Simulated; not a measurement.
# Mn12Th, r2SCAN: a self-consistent calculation at fixed positions

Program: an electronic-structure code (development build), plane waves with its own PAW datasets. The cell is disordered. It was generated, and needn't be a real material.

## Input

Lengths are in Å, energies in eV and positions fractional. Keys for the starting density, mixing and convergence are left out.

```yaml
crystal:
  lattice:
    - [5.767603, 0.427041, -0.143694]
    - [0.830059, 5.598215, -0.024091]
    - [-1.8169, -0.04919, 6.316963]
  atoms:
    - { symbol: Mn, position: [0.228264, 0.782391, 0.003013] }
    - { symbol: Mn, position: [0.045301, 0.974732, 0.665952] }
    - { symbol: Mn, position: [0.210417, 0.220818, 0.487649] }
    - { symbol: Mn, position: [0.640345, 0.173214, 0.688372] }
    - { symbol: Th, position: [0.87571, 0.96321, 0.220272] }
    - { symbol: Mn, position: [0.48922, 0.833489, 0.491465] }
    - { symbol: Mn, position: [0.3757, 0.130772, 0.184823] }
    - { symbol: Mn, position: [0.652888, 0.557028, 0.106152] }
    - { symbol: Mn, position: [0.965161, 0.307001, 0.963966] }
    - { symbol: Mn, position: [0.32351, 0.378272, 0.850781] }
    - { symbol: Mn, position: [0.873686, 0.560272, 0.486082] }
    - { symbol: Mn, position: [0.805779, 0.721834, 0.829636] }
    - { symbol: Mn, position: [0.258747, 0.543114, 0.300262] }
kpoints:
  mp_grid: { grid: [4, 3, 3], shift: [0.5, 0.0, 0.5] }
magnetization:
  spin_polarized: false
scf:
  occupations: { method: fermi_dirac }
  lower_state_search: "off"
hamiltonian:
  pseudopotentials: { kind: paw }
  xc: r2scan
basis:
  ecutwfc: 500
```

## Result

- Free energy: -60074.7571 eV per cell, -4621.1352 eV per atom (its zero depends on the PAW datasets)
- Energy extrapolated to zero smearing: -60074.3534 eV per cell
- Valence electrons: 192
- k-points at the start of the run: 18
- Spin: not polarised

Electrons near each atom are the smooth valence density's integral over a sphere (radii in Å: Mn 1.40, Th 1.40). The spheres may overlap, only waves up to 11 Å⁻¹ are summed, and the values aren't ionic charges.

| Atom | Electrons |
|---|---|
| Mn 1 | 14.87 |
| Mn 2 | 14.61 |
| Mn 3 | 15.05 |
| Mn 4 | 14.61 |
| Th 5 | 8.80 |
| Mn 6 | 14.69 |
| Mn 7 | 14.78 |
| Mn 8 | 14.65 |
| Mn 9 | 14.72 |
| Mn 10 | 14.52 |
| Mn 11 | 14.53 |
| Mn 12 | 14.71 |
| Mn 13 | 14.66 |

Long-wave Fourier components of the smooth valence density, as its integral over the cell times exp(-iG·r), in electrons:

| h k l | d, Å | Re | Im |
|---|---|---|---|
| 0 0 1 | 6.270 | 2.33 | 4.40 |
| 0 1 0 | 5.521 | -5.93 | -1.43 |
| 1 0 0 | 5.391 | 5.14 | -13.4 |
| 1 0 -1 | 4.861 | 19.3 | -12.2 |
| 1 1 0 | 4.350 | -18.1 | -4.61 |
| 0 1 1 | 4.174 | -7.59 | 11.4 |
| 0 1 -1 | 4.114 | -20.5 | -10.0 |
| 1 1 -1 | 4.029 | 28.6 | -4.12 |
| 1 0 1 | 3.595 | -14.9 | 13.3 |
| 1 -1 0 | 3.501 | 15.0 | -7.77 |
| 1 -1 -1 | 3.359 | -2.50 | -10.3 |
| 1 1 1 | 3.245 | 7.45 | 6.03 |
| 1 0 -2 | 3.145 | -2.17 | -15.3 |
| 0 0 2 | 3.135 | 12.9 | -2.00 |

This state isn't known to be the ground state.
